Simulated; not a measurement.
# CoBr2, PBE: a self-consistent calculation at fixed positions

Program: an electronic-structure code (development build), plane waves with its own PAW datasets. The cell is a known structure type with other elements put in, then strained and with its atoms displaced. It was generated, and needn't be a real material.

## Input

Lengths are in Å, energies in eV and positions fractional. Keys for the starting density, mixing and convergence are left out.

```yaml
crystal:
  lattice:
    - [3.622408, -0.072662, -0.04215]
    - [-1.874132, 3.116225, 0.06599]
    - [-0.069536, 0.085562, 5.90267]
  atoms:
    - { symbol: Co, position: [0.999616, 0.983617, 0.99286] }
    - { symbol: Br, position: [0.328205, 0.680339, 0.232061] }
    - { symbol: Br, position: [0.683301, 0.363346, 0.751169] }
kpoints:
  mp_grid: { grid: [6, 6, 3], shift: [0.0, 0.0, 0.0] }
magnetization:
  spin_polarized: false
scf:
  occupations: { method: fermi_dirac }
  lower_state_search: "off"
hamiltonian:
  pseudopotentials: { kind: paw }
  xc: pbe
basis:
  ecutwfc: 420
```

## Result

- Free energy: -10692.9028 eV per cell, -3564.3009 eV per atom (its zero depends on the PAW datasets)
- Energy extrapolated to zero smearing: -10692.8264 eV per cell
- Valence electrons: 31
- k-points at the start of the run: 56
- Spin: not polarised

Electrons near each atom are the smooth valence density's integral over a sphere (radii in Å: Co 1.39, Br 1.40). The spheres may overlap, only waves up to 11 Å⁻¹ are summed, and the values aren't ionic charges.

| Atom | Electrons |
|---|---|
| Co 1 | 16.50 |
| Br 2 | 6.12 |
| Br 3 | 6.11 |

Long-wave Fourier components of the smooth valence density, as the integral over the cell of the density times exp(-iG·r), in electrons:

| h k l | d, Å | Re | Im |
|---|---|---|---|
| 0 0 1 | 5.900 | 16.2 | 0.73 |
| 1 -1 0 | 3.176 | 9.65 | -1.63 |
| 0 1 0 | 3.077 | 9.47 | 1.76 |
| 1 0 0 | 3.067 | 10.1 | 0.12 |
| 0 0 2 | 2.950 | 7.04 | 0.55 |
| 1 -1 -1 | 2.837 | 7.58 | -2.02 |
| 0 1 1 | 2.761 | 15.7 | 1.46 |
| 1 -1 1 | 2.757 | 15.8 | -0.08 |
| 1 0 -1 | 2.727 | 15.9 | -0.86 |
| 1 0 1 | 2.716 | 7.65 | 0.50 |
| 0 1 -1 | 2.697 | 7.97 | 1.47 |
| 1 -1 -2 | 2.199 | 11.1 | -1.98 |
| 0 1 2 | 2.160 | 11.4 | 1.94 |
| 1 0 -2 | 2.131 | 11.2 | -1.04 |

This state isn't known to be the ground state. Spin polarisation was switched off, and a magnetic state may lie much lower.
